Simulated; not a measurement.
# Au7Cl2Sn4, PBE: a self-consistent calculation at fixed positions

Program: an electronic-structure code (development build), plane waves with its own PAW datasets. The cell is a known structure type with other elements put in, at an estimated volume. It was generated, and needn't be a real material.

## Input

Lengths are in Å, energies in eV and positions fractional. Keys for the starting density, mixing and convergence are left out.

```yaml
crystal:
  lattice:
    - [6.268819, 0.0, 0.0]
    - [-3.13441, 5.428959, 0.0]
    - [-3.13441, 1.80965, 8.925401]
  atoms:
    - { symbol: Au, position: [0.78747, 0.21253, 0.77031] }
    - { symbol: Au, position: [0.78747, 0.80463, 0.77031] }
    - { symbol: Au, position: [0.19537, 0.21253, 0.77031] }
    - { symbol: Au, position: [0.21253, 0.78747, 0.22969] }
    - { symbol: Au, position: [0.80463, 0.78747, 0.22969] }
    - { symbol: Au, position: [0.21253, 0.19537, 0.22969] }
    - { symbol: Au, position: [0.0, 0.0, 0.0] }
    - { symbol: Cl, position: [0.45008, 0.54992, 0.35024] }
    - { symbol: Cl, position: [0.54992, 0.45008, 0.64976] }
    - { symbol: Sn, position: [0.18684, 0.81316, 0.56052] }
    - { symbol: Sn, position: [0.81316, 0.18684, 0.43948] }
    - { symbol: Sn, position: [0.31482, 0.68518, 0.94446] }
    - { symbol: Sn, position: [0.68518, 0.31482, 0.05554] }
kpoints:
  mp_grid: { grid: [4, 4, 2], shift: [0.5, 0.5, 0.0] }
magnetization:
  spin_polarized: false
scf:
  occupations: { method: gaussian, width: 0.0255 }
  lower_state_search: "off"
hamiltonian:
  pseudopotentials: { kind: paw }
  xc: pbe
basis:
  ecutwfc: 420
```

## Result

- Free energy: -118296.2156 eV per cell, -9099.7089 eV per atom (its zero depends on the PAW datasets)
- Energy extrapolated to zero smearing: -118296.2152 eV per cell
- Valence electrons: 203
- k-points at the start of the run: 12
- Spin: not polarised

Electrons near each atom are the smooth valence density's integral over a sphere (radii in Å: Au 1.40, Cl 1.28, Sn 1.40). The spheres may overlap, only waves up to 11 Å⁻¹ are summed, and the values aren't ionic charges.

| Atom | Electrons |
|---|---|
| Au 1 | 18.04 |
| Au 2 | 18.04 |
| Au 3 | 18.04 |
| Au 4 | 18.04 |
| Au 5 | 18.04 |
| Au 6 | 18.04 |
| Au 7 | 18.32 |
| Cl 8 | 6.38 |
| Cl 9 | 6.38 |
| Sn 10 | 11.96 |
| Sn 11 | 11.96 |
| Sn 12 | 11.96 |
| Sn 13 | 11.96 |

Long-wave Fourier components of the smooth valence density, as its integral over the cell times exp(-iG·r), in electrons:

| h k l | d, Å | Re | Im |
|---|---|---|---|
| 0 0 1 | 8.925 | 24.3 | 0.00 |
| 0 1 0 | 5.321 | 31.3 | 0.00 |
| 1 0 0 | 5.321 | 31.3 | 0.00 |
| 1 -1 -1 | 5.321 | 31.3 | 0.00 |
| 0 1 1 | 5.031 | 28.3 | 0.00 |
| 1 0 -1 | 5.031 | 28.3 | 0.00 |
| 1 -1 0 | 5.031 | 28.3 | 0.00 |
| 0 0 2 | 4.463 | -44.1 | 0.00 |
| 0 1 -1 | 4.217 | -10.0 | 0.00 |
| 1 0 1 | 4.217 | -10.0 | 0.00 |
| 1 -1 -2 | 4.217 | -10.0 | 0.00 |
| 0 1 2 | 3.812 | -0.37 | 0.00 |
| 1 0 -2 | 3.812 | -0.37 | 0.00 |
| 1 -1 1 | 3.812 | -0.35 | 0.00 |

This state isn't known to be the ground state.
